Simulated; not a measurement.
# CaB6, a composed functional: a self-consistent calculation at fixed positions

Program: an electronic-structure code (development build), plane waves with its own PAW datasets. The cell is a slab in vacuum. It was generated, and needn't be a real material.

## Input

Lengths are in Å, energies in eV and positions fractional. Keys for the starting density, mixing and convergence are left out.

```yaml
crystal:
  lattice:
    - [4.072693, 0.0, 0.0]
    - [0.042457, 4.107762, 0.0]
    - [0.0, 0.0, 12.206039]
  atoms:
    - { symbol: Ca, position: [0.003393, 0.995137, 0.220069] }
    - { symbol: B, position: [0.198743, 0.486319, 0.053663] }
    - { symbol: B, position: [0.785062, 0.508179, 0.053264] }
    - { symbol: B, position: [0.503034, 0.198826, 0.053656] }
    - { symbol: B, position: [0.50069, 0.800993, 0.054495] }
    - { symbol: B, position: [0.528396, 0.483306, 0.280118] }
    - { symbol: B, position: [0.495695, 0.498529, 0.148191] }
kpoints:
  mp_grid: { grid: [5, 5, 1], shift: [0.0, 0.5, 0.0] }
magnetization:
  spin_polarized: false
scf:
  occupations: { method: cold, width: 0.0718 }
  lower_state_search: "off"
hamiltonian:
  pseudopotentials: { kind: paw }
  xc: { exchange: { rpw86: 0.36, b88: 0.64 }, correlation: lyp }
basis:
  ecutwfc: 420
```

## Result

- Free energy: -2766.6167 eV per cell, -395.2310 eV per atom (its zero depends on the PAW datasets)
- Energy extrapolated to zero smearing: -2766.6159 eV per cell
- Valence electrons: 28
- k-points at the start of the run: 13
- Spin: not polarised

Electrons near each atom are the smooth valence density's integral over a sphere (radii in Å: Ca 1.40, B 1.15). The spheres may overlap, only waves up to 11 Å⁻¹ are summed, and the values aren't ionic charges.

| Atom | Electrons |
|---|---|
| Ca 1 | 8.37 |
| B 2 | 3.33 |
| B 3 | 3.46 |
| B 4 | 3.44 |
| B 5 | 3.42 |
| B 6 | 2.56 |
| B 7 | 3.87 |

Long-wave Fourier components of the smooth valence density, as its integral over the cell times exp(-iG·r), in electrons:

| h k l | d, Å | Re | Im |
|---|---|---|---|
| 0 0 1 | 12.206 | 13.7 | -18.2 |
| 0 0 2 | 6.103 | -2.84 | -10.8 |
| 0 1 0 | 4.108 | 0.15 | -0.13 |
| 1 0 0 | 4.072 | -0.02 | 0.35 |
| 0 0 3 | 4.069 | -0.47 | -0.13 |
| 0 1 1 | 3.893 | -1.93 | -2.23 |
| 0 1 -1 | 3.893 | -1.83 | 2.27 |
| 1 0 1 | 3.863 | -1.85 | -2.24 |
| 1 0 -1 | 3.863 | -2.30 | 2.15 |
| 0 1 2 | 3.408 | -5.29 | 0.07 |
| 0 1 -2 | 3.408 | -5.56 | -0.20 |
| 1 0 2 | 3.388 | -5.78 | 0.27 |
| 1 0 -2 | 3.388 | -5.32 | -0.35 |
| 0 0 4 | 3.051 | 5.03 | -1.94 |

This state isn't known to be the ground state.
